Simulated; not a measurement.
# Pd6Zr6Ag, PBE: a self-consistent calculation at fixed positions

Program: an electronic-structure code (development build), plane waves with its own PAW datasets. The cell is disordered. It was generated, and needn't be a real material.

## Input

Lengths are in Å, energies in eV and positions fractional. Keys for the starting density, mixing and convergence are left out.

```yaml
crystal:
  lattice:
    - [6.299596, -0.915937, -0.459393]
    - [0.261028, 6.827435, -0.505415]
    - [0.631059, -1.09954, 5.566713]
  atoms:
    - { symbol: Pd, position: [0.978204, 0.423469, 0.388343] }
    - { symbol: Pd, position: [0.561756, 0.38465, 0.081807] }
    - { symbol: Zr, position: [0.372558, 0.42082, 0.517797] }
    - { symbol: Zr, position: [0.74147, 0.680289, 0.693425] }
    - { symbol: Ag, position: [0.14842, 0.102313, 0.23255] }
    - { symbol: Zr, position: [0.82839, 0.718822, 0.191766] }
    - { symbol: Zr, position: [0.584453, 0.056228, 0.3969] }
    - { symbol: Pd, position: [0.825402, 0.05164, 0.994959] }
    - { symbol: Pd, position: [0.279468, 0.770271, 0.442982] }
    - { symbol: Pd, position: [0.986544, 0.98502, 0.58329] }
    - { symbol: Pd, position: [0.8204, 0.305313, 0.740182] }
    - { symbol: Zr, position: [0.42528, 0.954748, 0.876432] }
    - { symbol: Zr, position: [0.206908, 0.530772, 0.005185] }
kpoints:
  mp_grid: { grid: [3, 3, 3], shift: [0.5, 0.0, 0.0] }
magnetization:
  spin_polarized: false
scf:
  occupations: { method: fermi_dirac }
  lower_state_search: "off"
hamiltonian:
  pseudopotentials: { kind: paw }
  xc: pbe
basis:
  ecutwfc: 420
```

## Result

- Free energy: -74529.2754 eV per cell, -5733.0212 eV per atom (its zero depends on the PAW datasets)
- Energy extrapolated to zero smearing: -74529.0676 eV per cell
- Valence electrons: 199
- k-points at the start of the run: 14
- Spin: not polarised

Electrons near each atom are the smooth valence density's integral over a sphere (radii in Å: Pd 1.40, Zr 1.40, Ag 1.40). The spheres may overlap, only waves up to 11 Å⁻¹ are summed, and the values aren't ionic charges.

| Atom | Electrons |
|---|---|
| Pd 1 | 17.61 |
| Pd 2 | 17.49 |
| Zr 3 | 10.28 |
| Zr 4 | 10.30 |
| Ag 5 | 18.50 |
| Zr 6 | 10.28 |
| Zr 7 | 10.24 |
| Pd 8 | 17.72 |
| Pd 9 | 17.55 |
| Pd 10 | 17.73 |
| Pd 11 | 17.68 |
| Zr 12 | 10.13 |
| Zr 13 | 10.11 |

Long-wave Fourier components of the smooth valence density, as its integral over the cell times exp(-iG·r), in electrons:

| h k l | d, Å | Re | Im |
|---|---|---|---|
| 0 1 0 | 6.592 | 9.47 | -16.0 |
| 1 0 0 | 6.345 | 21.1 | 11.7 |
| 0 0 1 | 5.508 | -10.8 | -14.2 |
| 0 1 -1 | 4.883 | 3.41 | -15.2 |
| 1 -1 0 | 4.781 | -2.68 | 5.59 |
| 1 1 0 | 4.387 | 25.4 | -5.51 |
| 1 0 1 | 4.249 | -38.0 | 15.0 |
| 1 0 -1 | 4.075 | 7.07 | 20.3 |
| 1 -1 1 | 4.074 | 1.46 | -9.52 |
| 0 1 1 | 3.780 | -1.56 | -10.6 |
| 1 1 -1 | 3.693 | 1.00 | 1.50 |
| 0 2 0 | 3.296 | 22.8 | 10.5 |
| 1 -1 -1 | 3.276 | 17.7 | 8.25 |
| 1 1 1 | 3.218 | 2.51 | 24.7 |

This state isn't known to be the ground state.
